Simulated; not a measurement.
# LiMo, revPBE: a self-consistent calculation at fixed positions

Program: an electronic-structure code (development build), plane waves with its own PAW datasets. The system is an isolated atom, molecule or cluster in a periodic box.

## Input

Lengths are in Å, energies in eV and positions fractional. Keys for the starting density, mixing and convergence are left out.

```yaml
crystal:
  lattice:
    - [12.933082, 0.0, 0.0]
    - [0.0, 11.985071, 0.0]
    - [0.0, 0.0, 15.856443]
  atoms:
    - { symbol: Li, position: [0.579964574, 0.464758135, 0.358107116], spin: 0.91 }
    - { symbol: Mo, position: [0.420035426, 0.535241865, 0.641892884], spin: 0.91 }
kpoints:
  mp_grid: { grid: [1, 1, 1], shift: [0.0, 0.0, 0.0] }
magnetization:
  spin_polarized: true
scf:
  occupations: { method: fermi_dirac }
hamiltonian:
  pseudopotentials: { kind: paw }
  xc: revpbe
basis:
  ecutwfc: 420
```

## Result

- Free energy: -5159.1196 eV per cell, -2579.5598 eV per atom (its zero depends on the PAW datasets)
- Valence electrons: 17
- Spin: collinear
- Total spin moment of the cell: about 5.0 μB

Electrons near each atom are the smooth valence density's integral over a sphere (radii in Å: Li 1.40, Mo 1.40). The spheres may overlap, only waves up to 11 Å⁻¹ are summed, and the values aren't ionic charges. The spin moments are the program's own, from other spheres that don't overlap.

| Atom | Electrons | Spin moment, μB |
|---|---|---|
| Li 1 | 2.20 | -0.62 |
| Mo 2 | 12.23 | 5.56 |

Long-wave Fourier components of the smooth valence density, as its integral over the cell times exp(-iG·r), in electrons:

| h k l | d, Å | Re | Im |
|---|---|---|---|
| 0 0 1 | 15.856 | -10.4 | 8.43 |
| 1 0 0 | 12.933 | -14.3 | -5.16 |
| 0 1 0 | 11.985 | -15.8 | 2.34 |
| 1 0 1 | 10.022 | 14.7 | -3.97 |
| 1 0 -1 | 10.022 | 2.85 | 10.3 |
| 0 1 1 | 9.561 | 7.00 | -9.34 |
| 0 1 -1 | 9.561 | 12.3 | 6.47 |
| 1 1 0 | 8.791 | 14.9 | 2.86 |
| 1 -1 0 | 8.791 | 11.6 | 6.82 |
| 0 0 2 | 7.928 | -3.13 | -9.89 |
| 1 1 1 | 7.688 | -12.4 | 5.77 |
| 1 1 -1 | 7.688 | -5.90 | -9.27 |
| 1 -1 1 | 7.688 | -14.9 | 1.68 |
| 1 -1 -1 | 7.688 | 0.61 | -10.0 |

This state isn't known to be the ground state.
